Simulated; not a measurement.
# Y2Na2S5, a composed functional: a self-consistent calculation at fixed positions

Program: an electronic-structure code (development build), plane waves with its own PAW datasets. The cell is a crystal's, with a point defect. It was generated, and needn't be a real material.

## Input

Lengths are in Å, energies in eV and positions fractional. Keys for the starting density, mixing and convergence are left out.

```yaml
crystal:
  lattice:
    - [5.996523, 3.445641, -0.002388]
    - [-2.005201, 3.456658, 4.9e-05]
    - [1.996804, 1.147465, 6.676794]
  atoms:
    - { symbol: "Y", position: [0.004087, 0.502663, 0.493402] }
    - { symbol: "Y", position: [0.458637, 0.001003, 0.546517] }
    - { symbol: Na, position: [0.978469, 0.994683, 0.995717] }
    - { symbol: Na, position: [0.482002, 0.395459, 0.007645] }
    - { symbol: S, position: [0.220769, 0.478882, 0.684517] }
    - { symbol: S, position: [0.784971, 0.984553, 0.715288] }
    - { symbol: S, position: [0.22835, 0.042835, 0.312678] }
    - { symbol: S, position: [0.732852, 0.470944, 0.259895] }
    - { symbol: S, position: [0.826442, 0.54681, 0.922092] }
kpoints:
  mp_grid: { grid: [3, 5, 3], shift: [0.5, 0.5, 0.0] }
magnetization:
  spin_polarized: false
scf:
  occupations: { method: methfessel_paxton, width: 0.1684 }
  lower_state_search: "off"
hamiltonian:
  pseudopotentials: { kind: paw }
  xc: { exchange: { rpbe: 0.15, b88: 0.85 }, correlation: pbesol }
basis:
  ecutwfc: 420
```

## Result

- Free energy: -15267.6202 eV per cell, -1696.4022 eV per atom (its zero depends on the PAW datasets)
- Energy extrapolated to zero smearing: -15267.6220 eV per cell
- Valence electrons: 70
- k-points at the start of the run: 23
- Spin: not polarised

Electrons near each atom are the smooth valence density's integral over a sphere (radii in Å: Y 1.40, Na 1.40, S 1.32). The spheres may overlap, only waves up to 11 Å⁻¹ are summed, and the values aren't ionic charges.

| Atom | Electrons |
|---|---|
| Y 1 | 9.20 |
| Y 2 | 8.93 |
| Na 3 | 8.63 |
| Na 4 | 8.45 |
| S 5 | 5.66 |
| S 6 | 5.48 |
| S 7 | 5.52 |
| S 8 | 5.37 |
| S 9 | 5.59 |

Long-wave Fourier components of the smooth valence density, as its integral over the cell times exp(-iG·r), in electrons:

| h k l | d, Å | Re | Im |
|---|---|---|---|
| 0 0 1 | 6.678 | -2.39 | 4.23 |
| 1 0 0 | 6.539 | 4.89 | 2.17 |
| 1 0 1 | 5.689 | -0.90 | 9.52 |
| 1 0 -1 | 4.058 | 1.48 | 6.57 |
| 0 1 0 | 3.996 | -2.22 | -4.95 |
| 1 0 2 | 3.466 | -1.53 | 4.40 |
| 0 1 1 | 3.429 | -3.39 | -1.39 |
| 0 1 -1 | 3.429 | 0.55 | -4.05 |
| 1 -1 0 | 3.416 | 2.56 | -7.41 |
| 2 0 1 | 3.407 | 0.51 | 4.27 |
| 1 1 0 | 3.404 | -2.26 | 2.59 |
| 0 0 2 | 3.339 | 16.1 | -1.45 |
| 1 -1 1 | 3.275 | 13.0 | -6.59 |
| 2 0 0 | 3.269 | 10.7 | 7.09 |

This state isn't known to be the ground state.
